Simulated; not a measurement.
# Be6K2Ag, PBE: a self-consistent calculation at fixed positions

Program: an electronic-structure code (development build), plane waves with its own PAW datasets. The cell is a known structure type with other elements put in, at an estimated volume. It was generated, and needn't be a real material.

## Input

Lengths are in Å, energies in eV and positions fractional. Keys for the starting density, mixing and convergence are left out.

```yaml
crystal:
  lattice:
    - [0.0, 4.044619, 4.044619]
    - [4.044619, 0.0, 4.044619]
    - [4.044619, 4.044619, 0.0]
  atoms:
    - { symbol: Be, position: [0.764, 0.236, 0.236] }
    - { symbol: Be, position: [0.236, 0.764, 0.236] }
    - { symbol: Be, position: [0.236, 0.764, 0.764] }
    - { symbol: Be, position: [0.764, 0.236, 0.764] }
    - { symbol: Be, position: [0.236, 0.236, 0.764] }
    - { symbol: Be, position: [0.764, 0.764, 0.236] }
    - { symbol: K, position: [0.25, 0.25, 0.25] }
    - { symbol: K, position: [0.75, 0.75, 0.75] }
    - { symbol: Ag, position: [0.0, 0.0, 0.0] }
kpoints:
  mp_grid: { grid: [4, 4, 4], shift: [0.0, 0.0, 0.0] }
magnetization:
  spin_polarized: false
scf:
  occupations: { method: fermi_dirac }
  lower_state_search: "off"
hamiltonian:
  pseudopotentials: { kind: paw }
  xc: pbe
basis:
  ecutwfc: 420
```

## Result

- Free energy: -11206.4390 eV per cell, -1245.1599 eV per atom (its zero depends on the PAW datasets)
- Energy extrapolated to zero smearing: -11206.3488 eV per cell
- Valence electrons: 49
- k-points at the start of the run: 8
- Spin: not polarised

Electrons near each atom are the smooth valence density's integral over a sphere (radii in Å: Be 1.31, K 1.40, Ag 1.40). The spheres may overlap, only waves up to 11 Å⁻¹ are summed, and the values aren't ionic charges.

| Atom | Electrons |
|---|---|
| Be 1 | 2.25 |
| Be 2 | 2.25 |
| Be 3 | 2.25 |
| Be 4 | 2.25 |
| Be 5 | 2.25 |
| Be 6 | 2.25 |
| K 7 | 8.11 |
| K 8 | 8.11 |
| Ag 9 | 19.48 |

Long-wave Fourier components of the smooth valence density, as its integral over the cell times exp(-iG·r), in electrons:

| h k l | d, Å | Re | Im |
|---|---|---|---|
| 0 0 1 | 4.670 | 16.4 | 0.00 |
| 0 1 0 | 4.670 | 16.4 | 0.00 |
| 1 0 0 | 4.670 | 16.4 | 0.00 |
| 1 1 1 | 4.670 | 16.4 | 0.00 |
| 0 1 1 | 4.045 | 4.45 | 0.00 |
| 1 0 1 | 4.045 | 4.45 | 0.00 |
| 1 1 0 | 4.045 | 4.45 | 0.00 |
| 0 1 -1 | 2.860 | 21.0 | 0.00 |
| 1 0 -1 | 2.860 | 21.0 | 0.00 |
| 1 1 2 | 2.860 | 21.0 | 0.00 |
| 1 2 1 | 2.860 | 21.0 | 0.00 |
| 1 -1 0 | 2.860 | 21.0 | 0.00 |
| 2 1 1 | 2.860 | 21.0 | 0.00 |
| 0 1 2 | 2.439 | 10.3 | 0.00 |

This state isn't known to be the ground state.
